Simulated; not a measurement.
# Sb4Zr4Au4, a composed functional: a self-consistent calculation at fixed positions

Program: an electronic-structure code (development build), plane waves with its own PAW datasets. The cell is a known structure type with other elements put in, then strained and with its atoms displaced. It was generated, and needn't be a real material.

## Input

Lengths are in Å, energies in eV and positions fractional. Keys for the starting density, mixing and convergence are left out.

```yaml
crystal:
  lattice:
    - [6.933995, -0.102188, -0.103569]
    - [-0.064321, 4.332879, 0.036573]
    - [-0.11962, 0.067108, 7.866169]
  atoms:
    - { symbol: Sb, position: [0.256976, 0.242169, 0.110274] }
    - { symbol: Sb, position: [0.252062, 0.734943, 0.611156] }
    - { symbol: Sb, position: [0.767112, 0.245216, 0.393122] }
    - { symbol: Sb, position: [0.733334, 0.754892, 0.886678] }
    - { symbol: Zr, position: [0.515671, 0.233466, 0.690572] }
    - { symbol: Zr, position: [0.968503, 0.736374, 0.196668] }
    - { symbol: Zr, position: [0.0148, 0.233683, 0.796445] }
    - { symbol: Zr, position: [0.479891, 0.729452, 0.30668] }
    - { symbol: Au, position: [0.645823, 0.242289, 0.069687] }
    - { symbol: Au, position: [0.853555, 0.751568, 0.561127] }
    - { symbol: Au, position: [0.147537, 0.237422, 0.431689] }
    - { symbol: Au, position: [0.334388, 0.755326, 0.941899] }
kpoints:
  mp_grid: { grid: [3, 4, 3], shift: [0.0, 0.0, 0.0] }
magnetization:
  spin_polarized: false
scf:
  occupations: { method: fermi_dirac }
  lower_state_search: "off"
hamiltonian:
  pseudopotentials: { kind: paw }
  xc:
    exchange: { pbe: { weight: 1.0, kappa: 0.96, mu: 0.1174 } }
    correlation: pbe
basis:
  ecutwfc: 420
```

## Result

- Free energy: -93979.4633 eV per cell, -7831.6219 eV per atom (its zero depends on the PAW datasets)
- Energy extrapolated to zero smearing: -93979.3368 eV per cell
- Valence electrons: 184
- k-points at the start of the run: 19
- Spin: not polarised

Electrons near each atom are the smooth valence density's integral over a sphere (radii in Å: Sb 1.40, Zr 1.40, Au 1.40). The spheres may overlap, only waves up to 11 Å⁻¹ are summed, and the values aren't ionic charges.

| Atom | Electrons |
|---|---|
| Sb 1 | 13.45 |
| Sb 2 | 13.44 |
| Sb 3 | 13.49 |
| Sb 4 | 13.39 |
| Zr 5 | 10.05 |
| Zr 6 | 10.03 |
| Zr 7 | 10.01 |
| Zr 8 | 10.02 |
| Au 9 | 18.08 |
| Au 10 | 18.14 |
| Au 11 | 18.13 |
| Au 12 | 18.11 |

Long-wave Fourier components of the smooth valence density, as its integral over the cell times exp(-iG·r), in electrons:

| h k l | d, Å | Re | Im |
|---|---|---|---|
| 0 0 1 | 7.863 | -1.27 | -1.34 |
| 1 0 0 | 6.929 | 0.73 | -0.60 |
| 1 0 -1 | 5.277 | -24.7 | -1.23 |
| 1 0 1 | 5.123 | -23.5 | -1.72 |
| 0 1 0 | 4.331 | 2.65 | 0.03 |
| 0 0 2 | 3.931 | 22.9 | -1.36 |
| 0 1 1 | 3.820 | -19.4 | 2.19 |
| 0 1 -1 | 3.768 | 21.6 | -0.86 |
| 1 -1 0 | 3.722 | 0.08 | 0.88 |
| 1 1 0 | 3.625 | 0.70 | 0.07 |
| 2 0 0 | 3.465 | -29.6 | 1.76 |
| 1 0 -2 | 3.464 | 5.76 | -3.87 |
| 1 -1 -1 | 3.404 | -7.76 | -0.75 |
| 1 0 2 | 3.377 | -5.71 | 1.13 |

This state isn't known to be the ground state.
